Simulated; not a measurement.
# SnLuAu, r2SCAN0: a self-consistent calculation at fixed positions

Program: an electronic-structure code (development build), plane waves with its own PAW datasets. The cell is a known structure type with other elements put in, then strained and with its atoms displaced. It was generated, and needn't be a real material.

## Input

Lengths are in Å, energies in eV and positions fractional. Keys for the starting density, mixing and convergence are left out.

```yaml
crystal:
  lattice:
    - [-0.002181, 3.366174, 3.280156]
    - [3.340593, 0.010841, 3.267134]
    - [3.32772, 3.34028, 0.023714]
  atoms:
    - { symbol: Sn, position: [0.984618, 0.984248, 0.049413] }
    - { symbol: Lu, position: [0.460022, 0.531111, 0.489124] }
    - { symbol: Au, position: [0.228013, 0.246805, 0.289994] }
kpoints:
  mp_grid: { grid: [3, 3, 3], shift: [0, 0, 0] }
magnetization:
  spin_polarized: false
scf:
  occupations: { method: cold, width: 0.2374 }
hamiltonian:
  pseudopotentials: { kind: paw }
  xc: r2scan0
basis:
  ecutwfc: 500
```

## Result

The hybrid ran on the mesh above. Its free energy and density were then corrected to a 5×5×5 mesh, by adding the change that an r2SCAN run showed between the two meshes.

- Free energy: -33940.6801 eV per cell, -11313.5600 eV per atom (its zero depends on the PAW datasets)
- Valence electrons: 58
- k-points at the start of the run: 14
- Spin: not polarised

Electrons near each atom are the smooth valence density's integral over a sphere (radii in Å: Sn 1.40, Lu 1.40, Au 1.40). The spheres may overlap, only waves up to 11 Å⁻¹ are summed, and the values aren't ionic charges.

| Atom | Electrons |
|---|---|
| Sn 1 | 12.33 |
| Lu 2 | 22.83 |
| Au 3 | 18.10 |

Long-wave Fourier components of the smooth valence density, as the integral over the cell of the density times exp(-iG·r), in electrons:

| h k l | d, Å | Re | Im |
|---|---|---|---|
| 1 0 0 | 3.843 | -7.05 | -17.8 |
| 1 1 1 | 3.840 | -8.13 | 10.5 |
| 0 1 0 | 3.822 | -8.89 | -9.30 |
| 0 0 1 | 3.803 | -13.5 | -17.9 |
| 1 0 1 | 3.348 | 13.2 | 5.29 |
| 0 1 1 | 3.335 | 14.2 | -1.24 |
| 1 1 0 | 3.262 | 14.1 | 0.72 |
| 1 -1 0 | 2.368 | 28.5 | 7.35 |
| 1 1 2 | 2.357 | 28.5 | -2.86 |
| 2 1 1 | 2.349 | 28.7 | 5.60 |
| 1 2 1 | 2.336 | 29.5 | -1.77 |
| 1 0 -1 | 2.328 | 28.2 | 8.46 |
| 0 1 -1 | 2.323 | 28.1 | 1.09 |
| 2 0 1 | 2.021 | -5.64 | -0.47 |

This state isn't known to be the ground state.
